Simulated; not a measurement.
# Cr2O4, PBE +U: a self-consistent calculation at fixed positions

Program: an electronic-structure code (development build), plane waves with its own PAW datasets. The cell is a known structure type with other elements put in, at an estimated volume. It was generated, and needn't be a real material.

## Input

Lengths are in Å, energies in eV and positions fractional. Keys for the starting density, mixing and convergence are left out.

```yaml
crystal:
  lattice:
    - [4.38191406, 0.0, 0.0]
    - [0.0, 4.38191406, 0.0]
    - [0.0, 0.0, 2.88045855]
  atoms:
    - { symbol: Cr, position: [0.0, 0.0, 0.0], spin: 2.0 }
    - { symbol: Cr, position: [0.5, 0.5, 0.5], spin: 2.0 }
    - { symbol: O, position: [0.304, 0.304, 0.0] }
    - { symbol: O, position: [0.696, 0.696, 0.0] }
    - { symbol: O, position: [0.804, 0.196, 0.5] }
    - { symbol: O, position: [0.196, 0.804, 0.5] }
kpoints:
  mp_grid: { grid: [4, 4, 6], shift: [0.0, 0.0, 0.5] }
magnetization:
  spin_polarized: true
scf:
  occupations: { method: gaussian, width: 0.0654 }
hamiltonian:
  pseudopotentials: { kind: paw }
  xc: pbe
  hubbard:
    projectors: all-electron-ortho-atomic
    sites: [{ species: Cr, l: d, u_eff: 5.15 }]
basis:
  ecutwfc: 420
```

## Result

- Free energy: -9018.3798 eV per cell, -1503.0633 eV per atom (its zero depends on the PAW datasets)
- Energy extrapolated to zero smearing: -9018.3776 eV per cell
- Valence electrons: 52
- k-points at the start of the run: 18
- Spin: collinear
- Total spin moment of the cell: about 4.0 μB

Electrons near each atom are the smooth valence density's integral over a sphere (radii in Å: Cr 1.40, O 0.95). The spheres may overlap, only waves up to 11 Å⁻¹ are summed, and the values aren't ionic charges. The spin moments are the program's own, from other spheres that don't overlap.

| Atom | Electrons | Spin moment, μB |
|---|---|---|
| Cr 1 | 14.93 | 2.08 |
| Cr 2 | 14.93 | 2.08 |
| O 3 | 5.78 | -0.27 |
| O 4 | 5.78 | -0.27 |
| O 5 | 5.78 | -0.27 |
| O 6 | 5.78 | -0.27 |

Long-wave Fourier components of the smooth valence density, as its integral over the cell times exp(-iG·r), in electrons:

| h k l | d, Å | Re | Im |
|---|---|---|---|
| 1 1 0 | 3.099 | 20.8 | 0.00 |
| 1 -1 0 | 3.099 | 20.8 | 0.00 |
| 0 1 1 | 2.407 | 10.7 | 0.00 |
| 0 1 -1 | 2.407 | 10.7 | 0.00 |
| 1 0 1 | 2.407 | 10.7 | 0.00 |
| 1 0 -1 | 2.407 | 10.7 | 0.00 |
| 0 2 0 | 2.191 | 3.88 | 0.00 |
| 2 0 0 | 2.191 | 3.88 | 0.00 |
| 1 1 1 | 2.110 | -11.6 | 0.00 |
| 1 1 -1 | 2.110 | -11.6 | 0.00 |
| 1 -1 1 | 2.110 | 11.6 | 0.00 |
| 1 -1 -1 | 2.110 | 11.6 | 0.00 |
| 1 2 0 | 1.960 | 7.03 | 0.00 |
| 1 -2 0 | 1.960 | -7.03 | 0.00 |

This state isn't known to be the ground state.
